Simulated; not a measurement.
# Ir4Y2Si4, LDA: a self-consistent calculation at fixed positions

Program: an electronic-structure code (development build), plane waves with its own PAW datasets. The cell is a slab in vacuum. It was generated, and needn't be a real material.

## Input

Lengths are in Å, energies in eV and positions fractional. Keys for the starting density, mixing and convergence are left out.

```yaml
crystal:
  lattice:
    - [4.026353, 0.0, 0.0]
    - [0.01486, 4.1653, 0.0]
    - [0.0, 0.0, 25.81423027]
  atoms:
    - { symbol: Ir, position: [0.693048, 0.197303, 0.52843148] }
    - { symbol: Ir, position: [0.171315, 0.69807, 0.52584972] }
    - { symbol: Ir, position: [0.263015, 0.183926, 0.3744899] }
    - { symbol: Ir, position: [0.666058, 0.604046, 0.67072425] }
    - { symbol: "Y", position: [0.126181, 0.107817, 0.62584583] }
    - { symbol: "Y", position: [0.699458, 0.688059, 0.4194992] }
    - { symbol: Si, position: [0.750823, 0.22274, 0.32927575] }
    - { symbol: Si, position: [0.226574, 0.730804, 0.33700071] }
    - { symbol: Si, position: [0.211082, 0.173578, 0.47261634] }
    - { symbol: Si, position: [0.695471, 0.643306, 0.57249295] }
kpoints:
  mp_grid: { grid: [5, 4, 1], shift: [0.0, 0.0, 0.0] }
magnetization:
  spin_polarized: false
scf:
  occupations: { method: fermi_dirac, width: 0.1447 }
  lower_state_search: "off"
hamiltonian:
  pseudopotentials: { kind: paw }
  xc: lda
efield:
  axis: 3
  dipole_correction: true
basis:
  ecutwfc: 420
```

## Result

- Free energy: -56582.0961 eV per cell, -5658.2096 eV per atom (its zero depends on the PAW datasets)
- Energy extrapolated to zero smearing: -56581.8788 eV per cell
- Valence electrons: 106
- k-points at the start of the run: 11
- Spin: not polarised

Electrons near each atom are the smooth valence density's integral over a sphere (radii in Å: Ir 1.40, Y 1.40, Si 1.40). The spheres may overlap, only waves up to 11 Å⁻¹ are summed, and the values aren't ionic charges.

| Atom | Electrons |
|---|---|
| Ir 1 | 16.27 |
| Ir 2 | 16.23 |
| Ir 3 | 16.58 |
| Ir 4 | 15.74 |
| Y 5 | 8.81 |
| Y 6 | 8.94 |
| Si 7 | 3.50 |
| Si 8 | 3.77 |
| Si 9 | 3.74 |
| Si 10 | 4.28 |

Long-wave Fourier components of the smooth valence density, as its integral over the cell times exp(-iG·r), in electrons:

| h k l | d, Å | Re | Im |
|---|---|---|---|
| 0 0 1 | 25.814 | -81.6 | 5.28 |
| 0 0 2 | 12.907 | 29.5 | -5.24 |
| 0 0 3 | 8.605 | 9.17 | 1.94 |
| 0 0 4 | 6.454 | -12.4 | -3.29 |
| 0 0 5 | 5.163 | -7.30 | 13.8 |
| 0 0 6 | 4.302 | 22.8 | -28.0 |
| 0 1 0 | 4.165 | -2.33 | -1.93 |
| 0 1 1 | 4.112 | -9.74 | -5.97 |
| 0 1 -1 | 4.112 | 9.44 | 10.1 |
| 1 0 0 | 4.026 | -2.93 | 0.74 |
| 1 0 1 | 3.978 | -12.3 | 0.19 |
| 1 0 -1 | 3.978 | 13.6 | 1.60 |
| 0 1 2 | 3.964 | 13.3 | 6.02 |
| 0 1 -2 | 3.964 | -5.49 | -7.97 |

This state isn't known to be the ground state.
